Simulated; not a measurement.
# F6BaPb, r2SCAN: a self-consistent calculation at fixed positions

Program: an electronic-structure code (development build), plane waves with its own PAW datasets. The cell is strained, with displaced atoms. It was generated, and needn't be a real material.

## Input

Lengths are in Å, energies in eV and positions fractional. Keys for the starting density, mixing and convergence are left out.

```yaml
crystal:
  lattice:
    - [4.950473, 0.007441, -0.050966]
    - [-0.58134, 4.947431, -0.025248]
    - [-0.639867, -0.699811, 4.995091]
  atoms:
    - { symbol: F, position: [0.298991, 0.303512, 0.875743] }
    - { symbol: F, position: [0.808951, 0.251822, 0.23387] }
    - { symbol: F, position: [0.309356, 0.896519, 0.27029] }
    - { symbol: F, position: [0.753278, 0.741078, 0.151578] }
    - { symbol: F, position: [0.744427, 0.09407, 0.768158] }
    - { symbol: F, position: [0.118673, 0.707563, 0.663458] }
    - { symbol: Ba, position: [0.515058, 0.472258, 0.494598] }
    - { symbol: Pb, position: [0.023646, 0.969244, 0.995801] }
kpoints:
  mp_grid: { grid: [4, 4, 4], shift: [0.5, 0.5, 0.5] }
magnetization:
  spin_polarized: false
scf:
  occupations: { method: fermi_dirac }
  lower_state_search: "off"
hamiltonian:
  pseudopotentials: { kind: paw }
  xc: r2scan
basis:
  ecutwfc: 500
```

## Result

- Free energy: -22748.1024 eV per cell, -2843.5128 eV per atom (its zero depends on the PAW datasets)
- Energy extrapolated to zero smearing: -22748.1024 eV per cell
- Valence electrons: 66
- k-points at the start of the run: 32
- Spin: not polarised

Electrons near each atom are the smooth valence density's integral over a sphere (radii in Å: F 0.96, Ba 1.40, Pb 1.40). The spheres may overlap, only waves up to 11 Å⁻¹ are summed, and the values aren't ionic charges.

| Atom | Electrons |
|---|---|
| F 1 | 6.70 |
| F 2 | 6.75 |
| F 3 | 6.76 |
| F 4 | 6.77 |
| F 5 | 6.79 |
| F 6 | 6.72 |
| Ba 7 | 7.35 |
| Pb 8 | 12.47 |

Long-wave Fourier components of the smooth valence density, as the integral over the cell of the density times exp(-iG·r), in electrons:

| h k l | d, Å | Re | Im |
|---|---|---|---|
| 0 0 1 | 4.984 | 9.71 | -1.57 |
| 0 1 0 | 4.896 | 10.2 | 1.26 |
| 1 0 0 | 4.860 | 6.72 | 1.51 |
| 1 0 -1 | 3.781 | 3.70 | -0.86 |
| 0 1 -1 | 3.777 | 7.78 | -0.72 |
| 1 -1 0 | 3.708 | 5.37 | -3.81 |
| 0 1 1 | 3.264 | 15.5 | -4.35 |
| 1 0 1 | 3.240 | 15.2 | 4.18 |
| 1 1 0 | 3.238 | 14.1 | 6.24 |
| 1 1 -1 | 3.000 | 15.5 | 0.83 |
| 1 -1 -1 | 2.985 | 16.1 | -1.23 |
| 1 -1 1 | 2.965 | 9.51 | 2.95 |
| 1 1 1 | 2.499 | -19.0 | 0.66 |
| 0 0 2 | 2.492 | -9.78 | -2.28 |

This state isn't known to be the ground state.
